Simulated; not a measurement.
# Bi2O9PbNb2, r2SCAN: a self-consistent calculation at fixed positions

Program: an electronic-structure code (development build), plane waves with its own PAW datasets. The cell is strained, with displaced atoms. It was generated, and needn't be a real material.

## Input

Lengths are in Å, energies in eV and positions fractional. Keys for the starting density, mixing and convergence are left out.

```yaml
crystal:
  lattice:
    - [-2.676115, 2.70619, -0.026034]
    - [2.71283, -0.084135, 12.442664]
    - [2.679789, 2.709856, -0.011028]
  atoms:
    - { symbol: Bi, position: [0.213951, 0.406732, 0.793241] }
    - { symbol: Bi, position: [0.794674, 0.596305, 0.199236] }
    - { symbol: O, position: [0.257059, 0.506664, 0.271097] }
    - { symbol: O, position: [0.486719, 0.999733, 0.498031] }
    - { symbol: Pb, position: [0.996564, 0.001702, 0.987245] }
    - { symbol: O, position: [0.080842, 0.171081, 0.420588] }
    - { symbol: O, position: [0.417677, 0.822543, 0.095056] }
    - { symbol: Nb, position: [0.422091, 0.819897, 0.585739] }
    - { symbol: Nb, position: [0.582885, 0.172782, 0.419517] }
    - { symbol: O, position: [0.329793, 0.650286, 0.682491] }
    - { symbol: O, position: [0.671799, 0.351203, 0.336087] }
    - { symbol: O, position: [0.92023, 0.822729, 0.594331] }
    - { symbol: O, position: [0.594191, 0.177551, 0.91066] }
    - { symbol: O, position: [0.76333, 0.497565, 0.760662] }
kpoints:
  mp_grid: { grid: [5, 2, 5], shift: [0.0, 0.5, 0.0] }
magnetization:
  spin_polarized: false
scf:
  occupations: { method: gaussian, width: 0.1388 }
  lower_state_search: "off"
hamiltonian:
  pseudopotentials: { kind: paw }
  xc: r2scan
basis:
  ecutwfc: 500
```

## Result

- Free energy: -50990.8352 eV per cell, -3642.2025 eV per atom (its zero depends on the PAW datasets)
- Energy extrapolated to zero smearing: -50990.8322 eV per cell
- Valence electrons: 124
- k-points at the start of the run: 25
- Spin: not polarised

Electrons near each atom are the smooth valence density's integral over a sphere (radii in Å: Bi 1.40, O 0.95, Pb 1.40, Nb 1.40). The spheres may overlap, only waves up to 11 Å⁻¹ are summed, and the values aren't ionic charges.

| Atom | Electrons |
|---|---|
| Bi 1 | 12.70 |
| Bi 2 | 12.71 |
| O 3 | 5.78 |
| O 4 | 5.70 |
| Pb 5 | 11.78 |
| O 6 | 5.87 |
| O 7 | 5.87 |
| Nb 8 | 12.21 |
| Nb 9 | 12.18 |
| O 10 | 5.60 |
| O 11 | 5.56 |
| O 12 | 5.87 |
| O 13 | 5.86 |
| O 14 | 5.78 |

Long-wave Fourier components of the smooth valence density, as its integral over the cell times exp(-iG·r), in electrons:

| h k l | d, Å | Re | Im |
|---|---|---|---|
| 0 1 0 | 12.434 | -1.69 | 0.64 |
| 0 2 0 | 6.217 | 7.88 | -1.49 |
| 0 3 0 | 4.145 | -18.6 | -1.93 |
| 0 0 1 | 3.770 | -9.77 | 1.56 |
| 1 -1 0 | 3.769 | -7.97 | 0.42 |
| 0 1 1 | 3.764 | -7.71 | 0.83 |
| 1 0 0 | 3.754 | -9.77 | 0.18 |
| 1 -2 0 | 3.477 | 1.53 | -0.02 |
| 0 1 -1 | 3.470 | -0.37 | 0.32 |
| 0 2 1 | 3.455 | 0.10 | -0.10 |
| 1 1 0 | 3.441 | 1.24 | 0.05 |
| 0 4 0 | 3.108 | -7.09 | -0.80 |
| 1 -3 0 | 3.042 | 24.0 | -0.84 |
| 0 2 -1 | 3.033 | 24.5 | -0.32 |

This state isn't known to be the ground state.
